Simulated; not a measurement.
# As2CaZn2, PBE: a self-consistent calculation at fixed positions

Program: an electronic-structure code (development build), plane waves with its own PAW datasets. The cell is a slab in vacuum. It was generated, and needn't be a real material.

## Input

Lengths are in Å, energies in eV and positions fractional. Keys for the starting density, mixing and convergence are left out.

```yaml
crystal:
  lattice:
    - [3.963479, 0.0, 0.0]
    - [-0.103462, 6.847957, 0.0]
    - [0.0, 0.0, 13.667067]
  atoms:
    - { symbol: As, position: [0.229748, 0.756194, 0.041578] }
    - { symbol: As, position: [0.209173, 0.27371, 0.233987] }
    - { symbol: Ca, position: [0.70361, 0.056821, 0.146894] }
    - { symbol: Zn, position: [0.185437, 0.377745, 0.043021] }
    - { symbol: Zn, position: [0.244192, 0.617462, 0.198249] }
kpoints:
  mp_grid: { grid: [5, 3, 1], shift: [0.0, 0.0, 0.0] }
magnetization:
  spin_polarized: false
scf:
  occupations: { method: methfessel_paxton, width: 0.0117 }
  lower_state_search: "off"
hamiltonian:
  pseudopotentials: { kind: paw }
  xc: pbe
basis:
  ecutwfc: 420
```

## Result

- Free energy: -18166.3528 eV per cell, -3633.2706 eV per atom (its zero depends on the PAW datasets)
- Energy extrapolated to zero smearing: -18166.3527 eV per cell
- Valence electrons: 64
- k-points at the start of the run: 8
- Spin: not polarised

Electrons near each atom are the smooth valence density's integral over a sphere (radii in Å: As 1.40, Ca 1.40, Zn 1.40). The spheres may overlap, only waves up to 11 Å⁻¹ are summed, and the values aren't ionic charges.

| Atom | Electrons |
|---|---|
| As 1 | 13.90 |
| As 2 | 14.03 |
| Ca 3 | 8.48 |
| Zn 4 | 10.99 |
| Zn 5 | 11.22 |

Long-wave Fourier components of the smooth valence density, as its integral over the cell times exp(-iG·r), in electrons:

| h k l | d, Å | Re | Im |
|---|---|---|---|
| 0 0 1 | 13.667 | 36.5 | -40.3 |
| 0 1 0 | 6.848 | -9.56 | -3.14 |
| 0 0 2 | 6.833 | -3.22 | -30.3 |
| 0 1 1 | 6.122 | -12.4 | 10.5 |
| 0 1 -1 | 6.122 | 2.36 | -0.21 |
| 0 1 2 | 4.837 | 1.90 | 14.4 |
| 0 1 -2 | 4.837 | -1.67 | 11.0 |
| 0 0 3 | 4.556 | -3.35 | -1.35 |
| 1 0 0 | 3.963 | 6.65 | -34.8 |
| 1 0 1 | 3.806 | -16.0 | -22.8 |
| 1 0 -1 | 3.806 | 24.5 | -16.6 |
| 0 1 3 | 3.793 | 6.20 | 0.86 |
| 0 1 -3 | 3.793 | -13.9 | 7.27 |
| 1 -1 0 | 3.453 | -7.52 | 22.2 |

This state isn't known to be the ground state.
